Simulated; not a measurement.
# Cr6Os2, HSE06: a self-consistent calculation at fixed positions

Program: an electronic-structure code (development build), plane waves with its own PAW datasets. The cell matches entry 1525450 of the Crystallography Open Database, at 1.033 times its volume per atom.

## Input

Lengths are in Å, energies in eV and positions fractional. Keys for the starting density, mixing and convergence are left out.

```yaml
crystal:
  lattice:
    - [4.728153, 0.0, 0.0]
    - [0.0, 4.728153, 0.0]
    - [0.0, 0.0, 4.728153]
  atoms:
    - { symbol: Cr, position: [0.25, 0.0, 0.5] }
    - { symbol: Cr, position: [0.5, 0.75, 0.0] }
    - { symbol: Cr, position: [0.75, 0.0, 0.5] }
    - { symbol: Cr, position: [0.5, 0.25, 0.0] }
    - { symbol: Cr, position: [0.0, 0.5, 0.75] }
    - { symbol: Cr, position: [0.0, 0.5, 0.25] }
    - { symbol: Os, position: [0.0, 0.0, 0.0] }
    - { symbol: Os, position: [0.5, 0.5, 0.5] }
kpoints:
  mp_grid: { grid: [2, 2, 2], shift: [0, 0, 0] }
magnetization:
  spin_polarized: false
scf:
  occupations: { method: fermi_dirac }
hamiltonian:
  pseudopotentials: { kind: paw }
  xc: hse06
basis:
  ecutwfc: 420
```

## Result

The hybrid ran on the mesh above. Its free energy and density were then corrected to a 4×4×4 mesh, by adding the change that a PBE run showed between the two meshes.

- Free energy: -43024.8812 eV per cell, -5378.1102 eV per atom (its zero depends on the PAW datasets)
- Valence electrons: 116
- k-points at the start of the run: 4
- Spin: not polarised

Electrons near each atom are the smooth valence density's integral over a sphere (radii in Å: Cr 1.40, Os 1.40). The spheres may overlap, only waves up to 11 Å⁻¹ are summed, and the values aren't ionic charges.

| Atom | Electrons |
|---|---|
| Cr 1 | 13.75 |
| Cr 2 | 13.75 |
| Cr 3 | 13.75 |
| Cr 4 | 13.75 |
| Cr 5 | 13.75 |
| Cr 6 | 13.75 |
| Os 7 | 15.05 |
| Os 8 | 15.05 |

Long-wave Fourier components of the smooth valence density, as its integral over the cell times exp(-iG·r), in electrons:

| h k l | d, Å | Re | Im |
|---|---|---|---|
| 0 0 2 | 2.364 | 29.1 | 0.00 |
| 0 2 0 | 2.364 | 29.1 | 0.00 |
| 2 0 0 | 2.364 | 29.1 | 0.00 |
| 0 1 2 | 2.115 | 27.6 | 0.00 |
| 0 1 -2 | 2.115 | 27.6 | 0.00 |
| 0 2 1 | 2.115 | -27.6 | 0.00 |
| 0 2 -1 | 2.115 | -27.6 | 0.00 |
| 1 0 2 | 2.115 | -27.6 | 0.00 |
| 1 0 -2 | 2.115 | -27.6 | 0.00 |
| 1 2 0 | 2.115 | 27.6 | 0.00 |
| 1 -2 0 | 2.115 | 27.6 | 0.00 |
| 2 0 1 | 2.115 | 27.6 | 0.00 |
| 2 0 -1 | 2.115 | 27.6 | 0.00 |
| 2 1 0 | 2.115 | -27.6 | 0.00 |

This state isn't known to be the ground state.
